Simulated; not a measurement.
# Mn2F6K2, r2SCAN +U: a self-consistent calculation at fixed positions

Program: an electronic-structure code (development build), plane waves with its own PAW datasets. The cell is a known structure type with other elements put in, at an estimated volume. It was generated, and needn't be a real material.

## Input

Lengths are in Å, energies in eV and positions fractional. Keys for the starting density, mixing and convergence are left out.

```yaml
crystal:
  lattice:
    - [4.29346137, 0.0, 0.0]
    - [0.0, 4.29346137, 0.0]
    - [0.0, 0.0, 8.58692274]
  atoms:
    - { symbol: Mn, position: [0.0, 0.0, 0.0], spin: 5.0 }
    - { symbol: Mn, position: [0.0, 0.0, 0.5], spin: -5.0 }
    - { symbol: F, position: [0.5, 0.0, 0.0] }
    - { symbol: F, position: [0.5, 0.0, 0.5] }
    - { symbol: F, position: [0.0, 0.5, 0.0] }
    - { symbol: F, position: [0.0, 0.5, 0.5] }
    - { symbol: F, position: [0.0, 0.0, 0.25] }
    - { symbol: F, position: [0.0, 0.0, 0.75] }
    - { symbol: K, position: [0.5, 0.5, 0.25] }
    - { symbol: K, position: [0.5, 0.5, 0.75] }
kpoints:
  mp_grid: { grid: [4, 4, 2], shift: [0.0, 0.0, 0.5] }
magnetization:
  spin_polarized: true
scf:
  occupations: { method: fermi_dirac }
hamiltonian:
  pseudopotentials: { kind: paw }
  xc: r2scan
  hubbard:
    projectors: all-electron-ortho-atomic
    sites: [{ species: Mn, l: d, u_eff: 5.78 }]
basis:
  ecutwfc: 500
```

## Result

- Free energy: -15762.7061 eV per cell, -1576.2706 eV per atom (its zero depends on the PAW datasets)
- Energy extrapolated to zero smearing: -15762.7061 eV per cell
- Valence electrons: 90
- k-points at the start of the run: 6
- Spin: collinear
- Total spin moment of the cell: about 0.0 μB

Electrons near each atom are the smooth valence density's integral over a sphere (radii in Å: Mn 1.40, F 0.96, K 1.40). The spheres may overlap, only waves up to 11 Å⁻¹ are summed, and the values aren't ionic charges. The spin moments are the program's own, from other spheres that don't overlap.

| Atom | Electrons | Spin moment, μB |
|---|---|---|
| Mn 1 | 13.94 | 4.33 |
| Mn 2 | 13.94 | -4.33 |
| F 3 | 6.74 | 0.03 |
| F 4 | 6.74 | -0.03 |
| F 5 | 6.74 | 0.03 |
| F 6 | 6.74 | -0.03 |
| F 7 | 6.74 | 0.00 |
| F 8 | 6.74 | 0.00 |
| K 9 | 7.80 | 0.00 |
| K 10 | 7.80 | 0.00 |

Long-wave Fourier components of the smooth valence density, as its integral over the cell times exp(-iG·r), in electrons:

| h k l | d, Å | Re | Im |
|---|---|---|---|
| 0 0 2 | 4.293 | 23.8 | 0.00 |
| 0 1 0 | 4.293 | 23.8 | 0.00 |
| 1 0 0 | 4.293 | 23.8 | 0.00 |
| 0 1 2 | 3.036 | 19.7 | 0.00 |
| 0 1 -2 | 3.036 | 19.7 | 0.00 |
| 1 0 2 | 3.036 | 19.7 | 0.00 |
| 1 0 -2 | 3.036 | 19.7 | 0.00 |
| 1 1 0 | 3.036 | 19.7 | 0.00 |
| 1 -1 0 | 3.036 | 19.7 | 0.00 |
| 1 1 2 | 2.479 | -19.4 | 0.00 |
| 1 1 -2 | 2.479 | -19.4 | 0.00 |
| 1 -1 2 | 2.479 | -19.4 | 0.00 |
| 1 -1 -2 | 2.479 | -19.4 | 0.00 |
| 0 0 4 | 2.147 | 49.0 | 0.00 |

This state isn't known to be the ground state.
